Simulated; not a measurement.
# Sb2Ru2Hf2, PBE: a self-consistent calculation at fixed positions

Program: an electronic-structure code (development build), plane waves with its own PAW datasets. The cell is disordered. It was generated, and needn't be a real material.

## Input

Lengths are in Å, energies in eV and positions fractional. Keys for the starting density, mixing and convergence are left out.

```yaml
crystal:
  lattice:
    - [5.26115, 0.268113, -0.194089]
    - [-0.040653, 5.882836, 0.248698]
    - [-0.428848, 0.778879, 6.664044]
  atoms:
    - { symbol: Sb, position: [0.890208, 0.221266, 0.25392] }
    - { symbol: Sb, position: [0.353103, 0.291079, 0.661238] }
    - { symbol: Ru, position: [0.87276, 0.244147, 0.798882] }
    - { symbol: Ru, position: [0.449675, 0.577442, 0.281667] }
    - { symbol: Hf, position: [0.957348, 0.748937, 0.546261] }
    - { symbol: Hf, position: [0.909712, 0.74277, 0.036002] }
kpoints:
  mp_grid: { grid: [4, 3, 3], shift: [0.5, 0.0, 0.0] }
magnetization:
  spin_polarized: false
scf:
  occupations: { method: fermi_dirac }
  lower_state_search: "off"
hamiltonian:
  pseudopotentials: { kind: paw }
  xc: pbe
basis:
  ecutwfc: 420
```

## Result

- Free energy: -56162.6343 eV per cell, -9360.4391 eV per atom (its zero depends on the PAW datasets)
- Energy extrapolated to zero smearing: -56162.5038 eV per cell
- Valence electrons: 114
- k-points at the start of the run: 18
- Spin: not polarised

Electrons near each atom are the smooth valence density's integral over a sphere (radii in Å: Sb 1.40, Ru 1.40, Hf 1.40). The spheres may overlap, only waves up to 11 Å⁻¹ are summed, and the values aren't ionic charges.

| Atom | Electrons |
|---|---|
| Sb 1 | 12.92 |
| Sb 2 | 12.94 |
| Ru 3 | 14.75 |
| Ru 4 | 14.64 |
| Hf 5 | 23.53 |
| Hf 6 | 23.57 |

Long-wave Fourier components of the smooth valence density, as its integral over the cell times exp(-iG·r), in electrons:

| h k l | d, Å | Re | Im |
|---|---|---|---|
| 0 0 1 | 6.604 | -5.36 | -1.00 |
| 0 1 0 | 5.804 | -13.9 | 13.4 |
| 1 0 0 | 5.239 | 38.7 | 21.3 |
| 0 1 1 | 4.761 | 18.2 | 8.64 |
| 1 0 -1 | 4.325 | 2.84 | 6.41 |
| 0 1 -1 | 4.045 | -11.0 | -5.27 |
| 1 1 0 | 4.007 | 5.04 | 27.4 |
| 1 0 1 | 3.914 | 9.13 | 19.8 |
| 1 -1 0 | 3.781 | 19.4 | -14.3 |
| 1 -1 -1 | 3.570 | -17.8 | 6.81 |
| 1 1 1 | 3.479 | -11.9 | -22.7 |
| 1 1 -1 | 3.375 | 7.06 | 6.23 |
| 0 0 2 | 3.302 | -0.34 | -15.8 |
| 0 1 2 | 3.095 | 20.0 | 46.3 |

This state isn't known to be the ground state.
